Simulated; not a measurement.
# Al5Cu5, PBE: a self-consistent calculation at fixed positions

Program: an electronic-structure code (development build), plane waves with its own PAW datasets. The cell is a crystal's, with a point defect. It was generated, and needn't be a real material.

## Input

Lengths are in Å, energies in eV and positions fractional. Keys for the starting density, mixing and convergence are left out.

```yaml
crystal:
  lattice:
    - [0.011137, 4.19383, 0.026172]
    - [1.947367, -2.127415, -5.229686]
    - [-5.912652, 2.080547, -0.071536]
  atoms:
    - { symbol: Al, position: [0.015596, 0.975583, 0.976324] }
    - { symbol: Cu, position: [0.261814, 0.245148, 0.726788] }
    - { symbol: Cu, position: [0.699188, 0.74798, 0.251146] }
    - { symbol: Cu, position: [0.153607, 0.803189, 0.556456] }
    - { symbol: Cu, position: [0.902407, 0.258742, 0.494792] }
    - { symbol: Al, position: [0.475781, 0.48776, 0.507621] }
    - { symbol: Al, position: [0.188769, 0.453911, 0.135164] }
    - { symbol: Al, position: [0.789009, 0.537697, 0.868979] }
    - { symbol: Al, position: [0.383323, 0.987451, 0.221175] }
    - { symbol: Cu, position: [0.677874, 0.05192, 0.803064] }
kpoints:
  mp_grid: { grid: [5, 4, 3], shift: [0.5, 0.0, 0.0] }
magnetization:
  spin_polarized: false
scf:
  occupations: { method: fermi_dirac }
  lower_state_search: "off"
hamiltonian:
  pseudopotentials: { kind: paw }
  xc: pbe
basis:
  ecutwfc: 420
```

## Result

- Free energy: -35812.0456 eV per cell, -3581.2046 eV per atom (its zero depends on the PAW datasets)
- Energy extrapolated to zero smearing: -35812.0102 eV per cell
- Valence electrons: 110
- k-points at the start of the run: 31
- Spin: not polarised

Electrons near each atom are the smooth valence density's integral over a sphere (radii in Å: Al 1.40, Cu 1.40). The spheres may overlap, only waves up to 11 Å⁻¹ are summed, and the values aren't ionic charges.

| Atom | Electrons |
|---|---|
| Al 1 | 2.84 |
| Cu 2 | 19.33 |
| Cu 3 | 19.17 |
| Cu 4 | 18.89 |
| Cu 5 | 18.97 |
| Al 6 | 2.53 |
| Al 7 | 2.43 |
| Al 8 | 2.72 |
| Al 9 | 2.38 |
| Cu 10 | 18.89 |

Long-wave Fourier components of the smooth valence density, as its integral over the cell times exp(-iG·r), in electrons:

| h k l | d, Å | Re | Im |
|---|---|---|---|
| 0 0 1 | 5.572 | -27.8 | 20.3 |
| 0 1 0 | 5.244 | 19.7 | -6.25 |
| 0 1 -1 | 4.688 | -29.8 | -13.6 |
| 1 -1 1 | 3.833 | 14.1 | -8.98 |
| 1 0 0 | 3.823 | 8.84 | 8.70 |
| 1 -1 0 | 3.563 | 1.64 | 13.1 |
| 1 0 1 | 3.518 | -1.23 | 10.5 |
| 0 1 1 | 3.303 | 30.6 | 17.8 |
| 0 1 -2 | 2.898 | -16.4 | -6.18 |
| 1 0 -1 | 2.881 | -39.2 | 8.70 |
| 1 -1 2 | 2.866 | -47.6 | -13.2 |
| 1 -2 1 | 2.794 | -16.5 | -12.7 |
| 0 0 2 | 2.786 | -13.4 | -3.45 |
| 1 1 0 | 2.765 | -7.96 | 1.65 |

This state isn't known to be the ground state.
